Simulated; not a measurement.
# Rh3Ta, ωPBEh: a self-consistent calculation at fixed positions

Program: an electronic-structure code (development build), plane waves with its own PAW datasets. The cell is strained, with displaced atoms. It was generated, and needn't be a real material.

## Input

Lengths are in Å, energies in eV and positions fractional. Keys for the starting density, mixing and convergence are left out.

```yaml
crystal:
  lattice:
    - [3.799631, 0.005964, -0.098951]
    - [0.005964, 3.792417, -0.033497]
    - [-0.098951, -0.033497, 3.899031]
  atoms:
    - { symbol: Rh, position: [0.015958, 0.523283, 0.503493] }
    - { symbol: Rh, position: [0.468656, 0.018508, 0.516716] }
    - { symbol: Rh, position: [0.445171, 0.510788, 0.021684] }
    - { symbol: Ta, position: [0.997206, 0.039399, 0.005986] }
kpoints:
  mp_grid: { grid: [3, 3, 3], shift: [0, 0, 0] }
magnetization:
  spin_polarized: false
scf:
  occupations: { method: methfessel_paxton, width: 0.1907 }
hamiltonian:
  pseudopotentials: { kind: paw }
  xc: wpbeh
basis:
  ecutwfc: 420
```

## Result

The hybrid ran on the mesh above. Its free energy and density were then corrected to a 5×5×5 mesh, by adding the change that a PBE run showed between the two meshes.

- Free energy: -29132.8999 eV per cell, -7283.2250 eV per atom (its zero depends on the PAW datasets)
- Valence electrons: 64
- k-points at the start of the run: 14
- Spin: not polarised

Electrons near each atom are the smooth valence density's integral over a sphere (radii in Å: Rh 1.40, Ta 1.40). The spheres may overlap, only waves up to 11 Å⁻¹ are summed, and the values aren't ionic charges.

| Atom | Electrons |
|---|---|
| Rh 1 | 16.73 |
| Rh 2 | 16.68 |
| Rh 3 | 16.74 |
| Ta 4 | 11.37 |

Long-wave Fourier components of the smooth valence density, as its integral over the cell times exp(-iG·r), in electrons:

| h k l | d, Å | Re | Im |
|---|---|---|---|
| 0 0 1 | 3.895 | -4.53 | -0.43 |
| 1 0 0 | 3.796 | -3.50 | -7.89 |
| 0 1 0 | 3.792 | -4.61 | -0.80 |
| 1 0 -1 | 2.791 | -3.42 | -0.59 |
| 0 1 -1 | 2.741 | -4.28 | -3.01 |
| 0 1 1 | 2.694 | -4.01 | 0.87 |
| 1 1 0 | 2.686 | -4.25 | 2.91 |
| 1 -1 0 | 2.679 | -4.57 | 1.90 |
| 1 0 1 | 2.651 | -3.81 | -0.11 |
| 1 1 -1 | 2.263 | 26.9 | 2.06 |
| 1 -1 -1 | 2.233 | 25.4 | 8.97 |
| 1 -1 1 | 2.183 | 26.0 | 4.70 |
| 1 1 1 | 2.163 | 25.7 | -2.14 |
| 0 0 2 | 1.947 | 21.9 | -3.56 |

This state isn't known to be the ground state.
